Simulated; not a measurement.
# O8Al6Sr2, a composed functional: a self-consistent calculation at fixed positions

Program: an electronic-structure code (development build), plane waves with its own PAW datasets. The cell is a known structure type with other elements put in, at an estimated volume. It was generated, and needn't be a real material.

## Input

Lengths are in Å, energies in eV and positions fractional. Keys for the starting density, mixing and convergence are left out.

```yaml
crystal:
  lattice:
    - [4.97712, 0.0, 0.0]
    - [-2.48856, 4.310313, 0.0]
    - [0.0, 0.0, 9.670303]
  atoms:
    - { symbol: O, position: [0.66667, 0.33333, 0.25] }
    - { symbol: O, position: [0.33333, 0.66667, 0.75] }
    - { symbol: Al, position: [0.0, 0.0, 0.0] }
    - { symbol: Al, position: [0.0, 0.0, 0.5] }
    - { symbol: O, position: [0.66629, 0.0, 0.0] }
    - { symbol: O, position: [0.33371, 0.33371, 0.5] }
    - { symbol: O, position: [0.0, 0.66629, 0.0] }
    - { symbol: O, position: [0.66629, 0.0, 0.5] }
    - { symbol: O, position: [0.33371, 0.33371, 0.0] }
    - { symbol: O, position: [0.0, 0.66629, 0.5] }
    - { symbol: Sr, position: [0.33333, 0.66667, 0.25] }
    - { symbol: Sr, position: [0.66667, 0.33333, 0.75] }
    - { symbol: Al, position: [0.33333, 0.66667, 0.57075] }
    - { symbol: Al, position: [0.33334, 0.66667, 0.92925] }
    - { symbol: Al, position: [0.66667, 0.33333, 0.07075] }
    - { symbol: Al, position: [0.66667, 0.33334, 0.42925] }
kpoints:
  mp_grid: { grid: [4, 4, 2], shift: [0.0, 0.0, 0.0] }
magnetization:
  spin_polarized: false
scf:
  occupations: { method: fermi_dirac }
  lower_state_search: "off"
hamiltonian:
  pseudopotentials: { kind: paw }
  xc: { exchange: b88, correlation: pbe }
basis:
  ecutwfc: 420
```

## Result

- Free energy: -14913.9441 eV per cell, -932.1215 eV per atom (its zero depends on the PAW datasets)
- Energy extrapolated to zero smearing: -14913.8632 eV per cell
- Valence electrons: 86
- k-points at the start of the run: 8
- Spin: not polarised

Electrons near each atom are the smooth valence density's integral over a sphere (radii in Å: O 0.95, Al 1.40, Sr 1.40). The spheres may overlap, only waves up to 11 Å⁻¹ are summed, and the values aren't ionic charges.

| Atom | Electrons |
|---|---|
| O 1 | 5.84 |
| O 2 | 5.84 |
| Al 3 | 4.93 |
| Al 4 | 4.93 |
| O 5 | 5.97 |
| O 6 | 5.97 |
| O 7 | 5.97 |
| O 8 | 5.97 |
| O 9 | 5.97 |
| O 10 | 5.97 |
| Sr 11 | 8.12 |
| Sr 12 | 8.12 |
| Al 13 | 4.29 |
| Al 14 | 4.29 |
| Al 15 | 4.29 |
| Al 16 | 4.29 |

Long-wave Fourier components of the smooth valence density, as its integral over the cell times exp(-iG·r), in electrons:

| h k l | d, Å | Re | Im |
|---|---|---|---|
| 0 0 2 | 4.835 | 13.6 | 0.00 |
| 0 1 0 | 4.310 | -11.2 | 0.00 |
| 1 0 0 | 4.310 | -11.2 | 0.00 |
| 1 -1 0 | 4.310 | -11.2 | 0.00 |
| 0 1 2 | 3.217 | 9.92 | 0.00 |
| 0 1 -2 | 3.217 | 9.92 | 0.00 |
| 1 0 2 | 3.217 | 9.92 | 0.00 |
| 1 0 -2 | 3.217 | 9.92 | 0.00 |
| 1 -1 2 | 3.217 | 9.92 | 0.00 |
| 1 -1 -2 | 3.217 | 9.92 | 0.00 |
| 0 1 3 | 2.581 | -0.09 | 0.00 |
| 0 1 -3 | 2.581 | 0.09 | 0.00 |
| 1 0 3 | 2.581 | 0.09 | 0.00 |
| 1 0 -3 | 2.581 | -0.09 | 0.00 |

This state isn't known to be the ground state.
